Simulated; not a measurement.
# LiCl, a composed functional: a self-consistent calculation at fixed positions

Program: an electronic-structure code (development build), plane waves with its own PAW datasets. The cell matches entry 1011314 of the Crystallography Open Database, at 0.980 times its volume per atom.

## Input

Lengths are in Å, energies in eV and positions fractional. Keys for the starting density, mixing and convergence are left out.

```yaml
crystal:
  lattice:
    - [0.0, 2.54779034, 2.54779034]
    - [2.54779034, 0.0, 2.54779034]
    - [2.54779034, 2.54779034, 0.0]
  atoms:
    - { symbol: Li, position: [0.0, 0.0, 0.0] }
    - { symbol: Cl, position: [0.5, 0.5, 0.5] }
kpoints:
  mp_grid: { grid: [6, 6, 6], shift: [0.0, 0.0, 0.0] }
magnetization:
  spin_polarized: false
scf:
  occupations: { method: fermi_dirac, width: 0.0503 }
  lower_state_search: "off"
hamiltonian:
  pseudopotentials: { kind: paw }
  xc:
    exchange: { pbe: { weight: 1.0, kappa: 0.814, mu: 0.1791 } }
    correlation: lyp
basis:
  ecutwfc: 420
```

## Result

- Free energy: -1279.6991 eV per cell, -639.8496 eV per atom (its zero depends on the PAW datasets)
- Energy extrapolated to zero smearing: -1279.6991 eV per cell
- Valence electrons: 10
- k-points at the start of the run: 16
- Spin: not polarised

Electrons near each atom are the smooth valence density's integral over a sphere (radii in Å: Li 1.40, Cl 1.28). The spheres may overlap, only waves up to 11 Å⁻¹ are summed, and the values aren't ionic charges.

| Atom | Electrons |
|---|---|
| Li 1 | 2.69 |
| Cl 2 | 6.28 |

Long-wave Fourier components of the smooth valence density, as its integral over the cell times exp(-iG·r), in electrons:

| h k l | d, Å | Re | Im |
|---|---|---|---|
| 0 0 1 | 2.942 | -1.65 | 0.00 |
| 0 1 0 | 2.942 | -1.65 | 0.00 |
| 1 0 0 | 2.942 | -1.65 | 0.00 |
| 1 1 1 | 2.942 | -1.65 | 0.00 |
| 0 1 1 | 2.548 | 4.37 | 0.00 |
| 1 0 1 | 2.548 | 4.37 | 0.00 |
| 1 1 0 | 2.548 | 4.37 | 0.00 |
| 0 1 -1 | 1.802 | 2.30 | 0.00 |
| 1 0 -1 | 1.802 | 2.30 | 0.00 |
| 1 1 2 | 1.802 | 2.30 | 0.00 |
| 1 2 1 | 1.802 | 2.30 | 0.00 |
| 1 -1 0 | 1.802 | 2.30 | 0.00 |
| 2 1 1 | 1.802 | 2.30 | 0.00 |
| 0 1 2 | 1.536 | 0.96 | 0.00 |

This state isn't known to be the ground state.
